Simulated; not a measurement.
# Ni2Mn4Gd4, r2SCAN: a self-consistent calculation at fixed positions

Program: an electronic-structure code (development build), plane waves with its own PAW datasets. The cell is a known structure type with other elements put in, then strained and with its atoms displaced. It was generated, and needn't be a real material.

## Input

Lengths are in Å, energies in eV and positions fractional. Keys for the starting density, mixing and convergence are left out.

```yaml
crystal:
  lattice:
    - [7.510038, 0.00777, 0.005026]
    - [0.00777, 7.491948, -0.009087]
    - [0.002403, -0.004344, 3.58709]
  atoms:
    - { symbol: Ni, position: [0.99919, 0.983191, 0.020086] }
    - { symbol: Ni, position: [0.499464, 0.488046, 0.026192] }
    - { symbol: Mn, position: [0.372151, 0.873955, 0.046786] }
    - { symbol: Mn, position: [0.13178, 0.389095, 0.028473] }
    - { symbol: Mn, position: [0.618525, 0.143542, 0.988305] }
    - { symbol: Mn, position: [0.876293, 0.598633, 0.032883] }
    - { symbol: Gd, position: [0.179243, 0.691648, 0.497034] }
    - { symbol: Gd, position: [0.328875, 0.181617, 0.51958] }
    - { symbol: Gd, position: [0.811818, 0.305411, 0.503688] }
    - { symbol: Gd, position: [0.69901, 0.841664, 0.480532] }
kpoints:
  mp_grid: { grid: [3, 3, 5], shift: [0.5, 0.5, 0.0] }
magnetization:
  spin_polarized: false
scf:
  occupations: { method: gaussian, width: 0.0344 }
  lower_state_search: standard
hamiltonian:
  pseudopotentials: { kind: paw }
  xc: r2scan
basis:
  ecutwfc: 500
```

## Result

- Free energy: -64649.5277 eV per cell, -6464.9528 eV per atom (its zero depends on the PAW datasets)
- Energy extrapolated to zero smearing: -64649.5193 eV per cell
- Valence electrons: 168
- k-points at the start of the run: 23
- Spin: not polarised

Electrons near each atom are the smooth valence density's integral over a sphere (radii in Å: Ni 1.38, Mn 1.40, Gd 1.40). The spheres may overlap, only waves up to 11 Å⁻¹ are summed, and the values aren't ionic charges.

| Atom | Electrons |
|---|---|
| Ni 1 | 17.26 |
| Ni 2 | 17.24 |
| Mn 3 | 14.41 |
| Mn 4 | 14.40 |
| Mn 5 | 14.58 |
| Mn 6 | 14.40 |
| Gd 7 | 15.99 |
| Gd 8 | 15.97 |
| Gd 9 | 16.01 |
| Gd 10 | 15.91 |

Long-wave Fourier components of the smooth valence density, as its integral over the cell times exp(-iG·r), in electrons:

| h k l | d, Å | Re | Im |
|---|---|---|---|
| 1 0 0 | 7.510 | -0.28 | 0.44 |
| 0 1 0 | 7.492 | 0.56 | -2.62 |
| 1 1 0 | 5.309 | -0.11 | 8.22 |
| 1 -1 0 | 5.298 | -7.94 | -5.69 |
| 2 0 0 | 3.755 | -3.66 | 2.34 |
| 0 2 0 | 3.746 | 0.71 | 7.73 |
| 0 0 1 | 3.587 | 26.2 | -11.2 |
| 2 1 0 | 3.360 | -1.22 | 0.23 |
| 1 2 0 | 3.355 | 3.11 | 2.53 |
| 2 -1 0 | 3.354 | -1.72 | 2.05 |
| 1 -2 0 | 3.349 | 4.40 | -0.17 |
| 1 0 1 | 3.239 | -1.16 | -2.56 |
| 0 1 -1 | 3.238 | -11.4 | -2.47 |
| 1 0 -1 | 3.235 | 0.08 | -0.53 |

This state isn't known to be the ground state.
